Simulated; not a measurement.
# Mo4S8Al, a composed functional: a self-consistent calculation at fixed positions

Program: an electronic-structure code (development build), plane waves with its own PAW datasets. The cell matches entry 8104195 of the Crystallography Open Database, at 0.989 times its volume per atom.

## Input

Lengths are in Å, energies in eV and positions fractional. Keys for the starting density, mixing and convergence are left out.

```yaml
crystal:
  lattice:
    - [6.8236132, 0.0, 0.0]
    - [3.37315606, 5.93156274, 0.0]
    - [3.37315606, 1.9622022, 5.59761412]
  atoms:
    - { symbol: Mo, position: [0.399, 0.399, 0.399] }
    - { symbol: S, position: [0.636, 0.636, 0.636] }
    - { symbol: S, position: [0.64, 0.64, 0.097] }
    - { symbol: S, position: [0.097, 0.64, 0.64] }
    - { symbol: S, position: [0.64, 0.097, 0.64] }
    - { symbol: Al, position: [0.0, 0.0, 0.0] }
    - { symbol: S, position: [0.144, 0.144, 0.606] }
    - { symbol: S, position: [0.606, 0.144, 0.144] }
    - { symbol: S, position: [0.144, 0.606, 0.144] }
    - { symbol: S, position: [0.136, 0.136, 0.136] }
    - { symbol: Mo, position: [0.399, 0.399, 0.814] }
    - { symbol: Mo, position: [0.814, 0.399, 0.399] }
    - { symbol: Mo, position: [0.399, 0.814, 0.399] }
kpoints:
  mp_grid: { grid: [3, 3, 3], shift: [0.0, 0.0, 0.0] }
magnetization:
  spin_polarized: false
scf:
  occupations: { method: fermi_dirac, width: 0.0133 }
  lower_state_search: "off"
hamiltonian:
  pseudopotentials: { kind: paw }
  xc:
    exchange: { pbe: { weight: 1.0, kappa: 1.258, mu: 0.1819 } }
    correlation: pbe
basis:
  ecutwfc: 420
```

## Result

- Free energy: -27452.1146 eV per cell, -2111.7011 eV per atom (its zero depends on the PAW datasets)
- Energy extrapolated to zero smearing: -27452.1089 eV per cell
- Valence electrons: 107
- k-points at the start of the run: 6
- Spin: not polarised

Electrons near each atom are the smooth valence density's integral over a sphere (radii in Å: Mo 1.40, S 1.32, Al 1.40). The spheres may overlap, only waves up to 11 Å⁻¹ are summed, and the values aren't ionic charges.

| Atom | Electrons |
|---|---|
| Mo 1 | 12.99 |
| S 2 | 5.61 |
| S 3 | 5.56 |
| S 4 | 5.56 |
| S 5 | 5.56 |
| Al 6 | 2.64 |
| S 7 | 5.51 |
| S 8 | 5.51 |
| S 9 | 5.51 |
| S 10 | 5.48 |
| Mo 11 | 12.91 |
| Mo 12 | 12.91 |
| Mo 13 | 12.91 |

Long-wave Fourier components of the smooth valence density, as its integral over the cell times exp(-iG·r), in electrons:

| h k l | d, Å | Re | Im |
|---|---|---|---|
| 0 0 1 | 5.598 | -21.7 | -9.81 |
| 0 1 0 | 5.598 | -21.7 | -9.81 |
| 1 0 0 | 5.598 | -21.7 | -9.81 |
| 1 1 1 | 5.556 | -19.9 | 10.2 |
| 0 1 1 | 4.838 | 9.35 | -0.16 |
| 1 0 1 | 4.838 | 9.35 | -0.16 |
| 1 1 0 | 4.838 | 9.35 | -0.16 |
| 0 1 -1 | 3.431 | 3.58 | 0.00 |
| 1 -1 0 | 3.431 | 3.58 | 0.00 |
| 1 0 -1 | 3.431 | 3.58 | 0.00 |
| 1 2 1 | 3.412 | 3.22 | -1.14 |
| 1 1 2 | 3.412 | 3.22 | -1.14 |
| 2 1 1 | 3.412 | 3.22 | -1.14 |
| 1 1 -1 | 2.925 | 7.72 | 10.4 |

This state isn't known to be the ground state.
